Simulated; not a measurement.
# Fe6Ge2N2, r2SCAN with spin-orbit coupling: a self-consistent calculation at fixed positions

Program: an electronic-structure code (development build), plane waves with its own PAW datasets. The cell is a known structure type with other elements put in, at an estimated volume. It was generated, and needn't be a real material.

## Input

Lengths are in Å, energies in eV and positions fractional. Keys for the starting density, mixing and convergence are left out.

```yaml
crystal:
  lattice:
    - [5.36214, 0.0, 0.0]
    - [0.0, 5.36214, 0.0]
    - [0.0, 0.0, 4.002401]
  atoms:
    - { symbol: Fe, position: [0.2041, 0.7041, 0.0655] }
    - { symbol: Fe, position: [0.7041, 0.7959, 0.9345] }
    - { symbol: Fe, position: [0.7959, 0.2959, 0.0655] }
    - { symbol: Fe, position: [0.2959, 0.2041, 0.9345] }
    - { symbol: Ge, position: [0.0, 0.5, 0.548] }
    - { symbol: Ge, position: [0.5, 0.0, 0.452] }
    - { symbol: Fe, position: [0.0, 0.0, 0.5] }
    - { symbol: Fe, position: [0.5, 0.5, 0.5] }
    - { symbol: "N", position: [0.0, 0.0, 0.0] }
    - { symbol: "N", position: [0.5, 0.5, 0.0] }
kpoints:
  mp_grid: { grid: [4, 4, 5], shift: [0.0, 0.0, 0.0] }
magnetization:
  noncollinear: true
  spin_orbit: true
scf:
  occupations: { method: fermi_dirac, width: 0.0737 }
hamiltonian:
  pseudopotentials: { kind: paw_fr }
  xc: r2scan
basis:
  ecutwfc: 500
```

## Result

- Free energy: -36273.7133 eV per cell, -3627.3713 eV per atom (its zero depends on the PAW datasets)
- Energy extrapolated to zero smearing: -36273.5886 eV per cell
- Valence electrons: 134
- k-points at the start of the run: 18
- Spin: spinor wavefunctions, with every site's spin moment under 0.01 μB

Electrons near each atom are the smooth valence density's integral over a sphere (radii in Å: Fe 1.40, Ge 1.40, N 1.02). The spheres may overlap, only waves up to 11 Å⁻¹ are summed, and the values aren't ionic charges.

| Atom | Electrons |
|---|---|
| Fe 1 | 16.20 |
| Fe 2 | 16.20 |
| Fe 3 | 16.20 |
| Fe 4 | 16.20 |
| Ge 5 | 13.09 |
| Ge 6 | 13.09 |
| Fe 7 | 16.07 |
| Fe 8 | 16.07 |
| N 9 | 5.09 |
| N 10 | 5.09 |

Long-wave Fourier components of the smooth valence density, as the integral over the cell of the density times exp(-iG·r), in electrons:

| h k l | d, Å | Re | Im |
|---|---|---|---|
| 0 0 1 | 4.002 | 8.40 | 0.00 |
| 1 1 0 | 3.792 | 7.38 | 0.00 |
| 1 -1 0 | 3.792 | 7.38 | 0.00 |
| 0 1 1 | 3.207 | 0.00 | -0.47 |
| 0 1 -1 | 3.207 | 0.00 | 0.47 |
| 1 0 1 | 3.207 | 0.00 | 0.47 |
| 1 0 -1 | 3.207 | 0.00 | -0.47 |
| 1 1 1 | 2.753 | -1.38 | -16.1 |
| 1 1 -1 | 2.753 | -1.38 | 16.1 |
| 1 -1 1 | 2.753 | -1.38 | 16.1 |
| 1 -1 -1 | 2.753 | -1.38 | -16.1 |
| 0 2 0 | 2.681 | 9.52 | 0.00 |
| 2 0 0 | 2.681 | 9.52 | 0.00 |
| 1 2 0 | 2.398 | -20.7 | 0.00 |

A later search on this cell and these settings reached a state 372 meV per atom lower, so the state above isn't the ground state.
